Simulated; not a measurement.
# Ge4Cu2Fe4, PBE: a self-consistent calculation at fixed positions

Program: an electronic-structure code (development build), plane waves with its own PAW datasets. The cell is strained, with displaced atoms. It was generated, and needn't be a real material.

## Input

Lengths are in Å, energies in eV and positions fractional. Keys for the starting density, mixing and convergence are left out.

```yaml
crystal:
  lattice:
    - [4.985076, -0.033826, -0.021779]
    - [-0.026977, 3.892829, 0.007596]
    - [-0.029649, 0.012967, 6.775697]
  atoms:
    - { symbol: Ge, position: [0.217845, 0.512217, 0.806035] }
    - { symbol: Ge, position: [0.687038, 0.481883, 0.221192] }
    - { symbol: Cu, position: [0.942186, 0.024843, 0.023827] }
    - { symbol: Cu, position: [0.491725, 0.025553, 0.996017] }
    - { symbol: Fe, position: [0.273888, 0.48984, 0.17639] }
    - { symbol: Fe, position: [0.779003, 0.508594, 0.84022] }
    - { symbol: Fe, position: [0.980885, 0.459608, 0.541617] }
    - { symbol: Fe, position: [0.488927, 0.526977, 0.481314] }
    - { symbol: Ge, position: [0.268416, 0.965869, 0.356002] }
    - { symbol: Ge, position: [0.774717, 0.97641, 0.643151] }
kpoints:
  mp_grid: { grid: [4, 5, 3], shift: [0.0, 0.0, 0.0] }
magnetization:
  spin_polarized: false
scf:
  occupations: { method: tetrahedron }
  lower_state_search: "off"
hamiltonian:
  pseudopotentials: { kind: paw }
  xc: pbe
basis:
  ecutwfc: 420
```

## Result

- Free energy: -48349.1304 eV per cell, -4834.9130 eV per atom (its zero depends on the PAW datasets)
- Valence electrons: 158
- k-points at the start of the run: 31
- Spin: not polarised

Electrons near each atom are the smooth valence density's integral over a sphere (radii in Å: Ge 1.40, Cu 1.40, Fe 1.40). The spheres may overlap, only waves up to 11 Å⁻¹ are summed, and the values aren't ionic charges.

| Atom | Electrons |
|---|---|
| Ge 1 | 13.42 |
| Ge 2 | 13.73 |
| Cu 3 | 18.83 |
| Cu 4 | 18.87 |
| Fe 5 | 16.51 |
| Fe 6 | 16.38 |
| Fe 7 | 16.45 |
| Fe 8 | 16.58 |
| Ge 9 | 13.41 |
| Ge 10 | 13.41 |

Long-wave Fourier components of the smooth valence density, as its integral over the cell times exp(-iG·r), in electrons:

| h k l | d, Å | Re | Im |
|---|---|---|---|
| 0 0 1 | 6.776 | 11.9 | -1.50 |
| 1 0 0 | 4.985 | -2.46 | 5.07 |
| 1 0 -1 | 4.032 | 18.6 | -11.3 |
| 1 0 1 | 3.998 | -19.8 | 18.2 |
| 0 1 0 | 3.893 | -20.0 | -2.69 |
| 0 0 2 | 3.388 | 17.6 | -2.73 |
| 0 1 1 | 3.381 | 21.7 | -8.55 |
| 0 1 -1 | 3.370 | 25.4 | -3.74 |
| 1 -1 0 | 3.088 | -1.03 | 8.56 |
| 1 1 0 | 3.048 | 3.38 | 0.63 |
| 1 -1 -1 | 2.819 | 9.33 | 10.3 |
| 1 0 -2 | 2.813 | -11.2 | 15.0 |
| 1 -1 1 | 2.801 | -12.8 | -9.85 |
| 1 0 2 | 2.791 | 9.79 | -3.99 |

This state isn't known to be the ground state.
